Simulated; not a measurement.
# NH3, a composed functional: a self-consistent calculation at fixed positions

Program: an electronic-structure code (development build), plane waves with its own PAW datasets. The system is an isolated atom, molecule or cluster in a periodic box.

## Input

Lengths are in Å, energies in eV and positions fractional. Keys for the starting density, mixing and convergence are left out.

```yaml
crystal:
  lattice:
    - [9.339465, 0.0, 0.0]
    - [0.0, 8.267418, 0.0]
    - [0.0, 0.0, 9.275973]
  atoms:
    - { symbol: "N", position: [0.530503095, 0.534595432, 0.483339732] }
    - { symbol: H, position: [0.411982307, 0.524616777, 0.473234059] }
    - { symbol: H, position: [0.548023944, 0.479837744, 0.585197755] }
    - { symbol: H, position: [0.588017693, 0.465404568, 0.414802245] }
kpoints:
  mp_grid: { grid: [1, 1, 1], shift: [0.0, 0.0, 0.0] }
magnetization:
  spin_polarized: false
scf:
  occupations: { method: fermi_dirac }
  lower_state_search: "off"
hamiltonian:
  pseudopotentials: { kind: paw }
  xc:
    exchange: { pbe: { weight: 1.0, kappa: 1.022, mu: 0.1424 } }
    correlation: pbe
basis:
  ecutwfc: 420
```

## Result

- Free energy: -426.9561 eV per cell, -106.7390 eV per atom (its zero depends on the PAW datasets)
- Energy extrapolated to zero smearing: -426.9561 eV per cell
- Valence electrons: 8
- k-points at the start of the run: 1
- Spin: not polarised

Electrons near each atom are the smooth valence density's integral over a sphere (radii in Å: N 1.02, H 0.66). The spheres may overlap, only waves up to 11 Å⁻¹ are summed, and the values aren't ionic charges.

| Atom | Electrons |
|---|---|
| N 1 | 5.30 |
| H 2 | 0.80 |
| H 3 | 0.89 |
| H 4 | 0.97 |

Long-wave Fourier components of the smooth valence density, as its integral over the cell times exp(-iG·r), in electrons:

| h k l | d, Å | Re | Im |
|---|---|---|---|
| 1 0 0 | 9.339 | -7.28 | 1.25 |
| 0 0 1 | 9.276 | -7.38 | -0.68 |
| 0 1 0 | 8.267 | -7.30 | 1.02 |
| 1 0 1 | 6.581 | 6.84 | -0.53 |
| 1 0 -1 | 6.581 | 6.62 | -1.70 |
| 1 1 0 | 6.190 | 6.55 | -2.08 |
| 1 -1 0 | 6.190 | 6.74 | -0.17 |
| 0 1 1 | 6.172 | 6.84 | -0.38 |
| 0 1 -1 | 6.172 | 6.63 | -1.60 |
| 1 1 1 | 5.149 | -6.26 | 1.40 |
| 1 1 -1 | 5.149 | -5.86 | 2.47 |
| 1 -1 1 | 5.149 | -6.25 | -0.44 |
| 1 -1 -1 | 5.149 | -6.25 | 0.60 |
| 2 0 0 | 4.670 | 5.48 | -2.11 |

This state isn't known to be the ground state.
